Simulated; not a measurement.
# IAs4O6K, PBEsol: a self-consistent calculation at fixed positions

Program: an electronic-structure code (development build), plane waves with its own PAW datasets. The cell is strained, with displaced atoms. It was generated, and needn't be a real material.

## Input

Lengths are in Å, energies in eV and positions fractional. Keys for the starting density, mixing and convergence are left out.

```yaml
crystal:
  lattice:
    - [2.555182, 4.406641, -0.005867]
    - [-2.557833, 4.408171, -0.025993]
    - [0.034969, -0.031962, 8.825529]
  atoms:
    - { symbol: I, position: [0.00278, 0.994251, 0.999735] }
    - { symbol: As, position: [0.335386, 0.332121, 0.217971] }
    - { symbol: As, position: [0.668702, 0.664137, 0.215494] }
    - { symbol: As, position: [0.336993, 0.328537, 0.7848] }
    - { symbol: As, position: [0.668872, 0.662181, 0.782578] }
    - { symbol: O, position: [0.499214, 0.495554, 0.322993] }
    - { symbol: O, position: [0.500768, 0.001914, 0.322999] }
    - { symbol: O, position: [0.003532, 0.492047, 0.322473] }
    - { symbol: O, position: [0.998708, 0.49848, 0.677297] }
    - { symbol: O, position: [0.495948, 0.995618, 0.676209] }
    - { symbol: O, position: [0.501538, 0.497064, 0.677528] }
    - { symbol: K, position: [0.005206, 0.997439, 0.501331] }
kpoints:
  mp_grid: { grid: [4, 4, 2], shift: [0.5, 0.0, 0.5] }
magnetization:
  spin_polarized: false
scf:
  occupations: { method: gaussian, width: 0.11 }
  lower_state_search: "off"
hamiltonian:
  pseudopotentials: { kind: paw }
  xc: pbesol
basis:
  ecutwfc: 420
```

## Result

- Free energy: -31564.9633 eV per cell, -2630.4136 eV per atom (its zero depends on the PAW datasets)
- Energy extrapolated to zero smearing: -31564.9633 eV per cell
- Valence electrons: 122
- k-points at the start of the run: 16
- Spin: not polarised

Electrons near each atom are the smooth valence density's integral over a sphere (radii in Å: I 1.40, As 1.40, O 0.95, K 1.40). The spheres may overlap, only waves up to 11 Å⁻¹ are summed, and the values aren't ionic charges.

| Atom | Electrons |
|---|---|
| I 1 | 15.09 |
| As 2 | 15.80 |
| As 3 | 15.43 |
| As 4 | 15.48 |
| As 5 | 15.69 |
| O 6 | 5.88 |
| O 7 | 5.86 |
| O 8 | 5.87 |
| O 9 | 5.86 |
| O 10 | 5.86 |
| O 11 | 5.88 |
| K 12 | 7.81 |

Long-wave Fourier components of the smooth valence density, as the integral over the cell of the density times exp(-iG·r), in electrons:

| h k l | d, Å | Re | Im |
|---|---|---|---|
| 0 0 1 | 8.825 | 4.06 | 0.07 |
| 0 1 0 | 4.424 | -14.9 | -0.40 |
| 1 0 0 | 4.422 | -15.0 | -0.23 |
| 0 0 2 | 4.413 | -42.7 | 0.03 |
| 1 1 0 | 4.407 | -14.7 | -0.19 |
| 0 1 -1 | 3.971 | 5.97 | 0.30 |
| 1 0 1 | 3.958 | 5.54 | 0.14 |
| 1 1 -1 | 3.954 | 5.18 | 0.29 |
| 1 0 -1 | 3.948 | 5.94 | 0.15 |
| 0 1 1 | 3.938 | 5.33 | 0.62 |
| 1 1 1 | 3.932 | 6.35 | 0.48 |
| 0 1 -2 | 3.141 | 39.0 | 1.19 |
| 1 1 -2 | 3.130 | 40.2 | 0.36 |
| 1 0 2 | 3.128 | 40.1 | -0.69 |

This state isn't known to be the ground state.
